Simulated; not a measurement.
# Cr2O2Br2, r2SCAN: a self-consistent calculation at fixed positions

Program: an electronic-structure code (development build), plane waves with its own PAW datasets. The cell matches entry 1534386 of the Crystallography Open Database, at 1.014 times its volume per atom.

## Input

Lengths are in Å, energies in eV and positions fractional. Keys for the starting density, mixing and convergence are left out.

```yaml
crystal:
  lattice:
    - [3.880373, 0.0, 0.0]
    - [0.0, 3.246535, 0.0]
    - [0.0, 0.0, 8.397597]
  atoms:
    - { symbol: Cr, position: [0.25, 0.25, 0.102] }
    - { symbol: Cr, position: [0.75, 0.75, 0.898] }
    - { symbol: O, position: [0.25, 0.75, 0.965] }
    - { symbol: O, position: [0.75, 0.25, 0.035] }
    - { symbol: Br, position: [0.25, 0.75, 0.32] }
    - { symbol: Br, position: [0.75, 0.25, 0.68] }
kpoints:
  mp_grid: { grid: [5, 6, 2], shift: [0.0, 0.5, 0.5] }
magnetization:
  spin_polarized: false
scf:
  occupations: { method: fermi_dirac, width: 0.1046 }
  lower_state_search: "off"
hamiltonian:
  pseudopotentials: { kind: paw }
  xc: r2scan
basis:
  ecutwfc: 500
```

## Result

- Free energy: -13489.0253 eV per cell, -2248.1709 eV per atom (its zero depends on the PAW datasets)
- Energy extrapolated to zero smearing: -13488.7877 eV per cell
- Valence electrons: 54
- k-points at the start of the run: 9
- Spin: not polarised

Electrons near each atom are the smooth valence density's integral over a sphere (radii in Å: Cr 1.40, O 0.95, Br 1.40). The spheres may overlap, only waves up to 11 Å⁻¹ are summed, and the values aren't ionic charges.

| Atom | Electrons |
|---|---|
| Cr 1 | 13.78 |
| Cr 2 | 13.78 |
| O 3 | 5.75 |
| O 4 | 5.75 |
| Br 5 | 6.17 |
| Br 6 | 6.17 |

Long-wave Fourier components of the smooth valence density, as its integral over the cell times exp(-iG·r), in electrons:

| h k l | d, Å | Re | Im |
|---|---|---|---|
| 0 0 1 | 8.398 | 26.9 | 0.00 |
| 0 0 2 | 4.199 | 9.90 | 0.00 |
| 1 0 1 | 3.522 | -16.7 | 0.00 |
| 1 0 -1 | 3.522 | 16.7 | 0.00 |
| 0 1 1 | 3.028 | -7.82 | 0.00 |
| 0 1 -1 | 3.028 | 7.82 | 0.00 |
| 1 0 2 | 2.850 | -9.69 | 0.00 |
| 1 0 -2 | 2.850 | 9.69 | 0.00 |
| 0 0 3 | 2.799 | 5.41 | 0.00 |
| 0 1 2 | 2.568 | -22.4 | 0.00 |
| 0 1 -2 | 2.568 | 22.4 | 0.00 |
| 1 1 0 | 2.490 | -4.79 | 0.00 |
| 1 -1 0 | 2.490 | 4.79 | 0.00 |
| 1 1 1 | 2.387 | -6.68 | 0.00 |

This state isn't known to be the ground state.
